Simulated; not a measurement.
# Hf2B2Te2, PBE: a self-consistent calculation at fixed positions

Program: an electronic-structure code (development build), plane waves with its own PAW datasets. The cell is a known structure type with other elements put in, at an estimated volume. It was generated, and needn't be a real material.

## Input

Lengths are in Å, energies in eV and positions fractional. Keys for the starting density, mixing and convergence are left out.

```yaml
crystal:
  lattice:
    - [3.549366, 0.0, 0.0]
    - [0.0, 3.549366, 0.0]
    - [0.0, 0.0, 9.410172]
  atoms:
    - { symbol: Hf, position: [0.0, 0.5, 0.217] }
    - { symbol: Hf, position: [0.5, 0.0, 0.783] }
    - { symbol: B, position: [0.0, 0.0, 0.0] }
    - { symbol: B, position: [0.5, 0.5, 0.0] }
    - { symbol: Te, position: [0.0, 0.5, 0.645] }
    - { symbol: Te, position: [0.5, 0.0, 0.355] }
kpoints:
  mp_grid: { grid: [5, 5, 2], shift: [0.0, 0.0, 0.0] }
magnetization:
  spin_polarized: false
scf:
  occupations: { method: fermi_dirac, width: 0.0203 }
  lower_state_search: "off"
hamiltonian:
  pseudopotentials: { kind: paw }
  xc: pbe
basis:
  ecutwfc: 420
```

## Result

- Free energy: -45713.7281 eV per cell, -7618.9547 eV per atom (its zero depends on the PAW datasets)
- Energy extrapolated to zero smearing: -45713.7257 eV per cell
- Valence electrons: 90
- k-points at the start of the run: 12
- Spin: not polarised

Electrons near each atom are the smooth valence density's integral over a sphere (radii in Å: Hf 1.40, B 1.15, Te 1.40). The spheres may overlap, only waves up to 11 Å⁻¹ are summed, and the values aren't ionic charges.

| Atom | Electrons |
|---|---|
| Hf 1 | 23.99 |
| Hf 2 | 23.99 |
| B 3 | 2.29 |
| B 4 | 2.29 |
| Te 5 | 14.35 |
| Te 6 | 14.35 |

Long-wave Fourier components of the smooth valence density, as its integral over the cell times exp(-iG·r), in electrons:

| h k l | d, Å | Re | Im |
|---|---|---|---|
| 0 0 1 | 9.410 | -2.62 | 0.00 |
| 0 0 2 | 4.705 | -41.5 | 0.00 |
| 0 1 1 | 3.321 | 0.00 | 19.9 |
| 0 1 -1 | 3.321 | 0.00 | -19.9 |
| 1 0 1 | 3.321 | 0.00 | -19.9 |
| 1 0 -1 | 3.321 | 0.00 | 19.9 |
| 0 0 3 | 3.137 | -0.34 | 0.00 |
| 0 1 2 | 2.833 | 0.00 | 30.8 |
| 0 1 -2 | 2.833 | 0.00 | -30.8 |
| 1 0 2 | 2.833 | 0.00 | -30.8 |
| 1 0 -2 | 2.833 | 0.00 | 30.8 |
| 1 1 0 | 2.510 | -44.2 | 0.00 |
| 1 -1 0 | 2.510 | -44.2 | 0.00 |
| 1 1 1 | 2.425 | 4.86 | 0.00 |

This state isn't known to be the ground state.
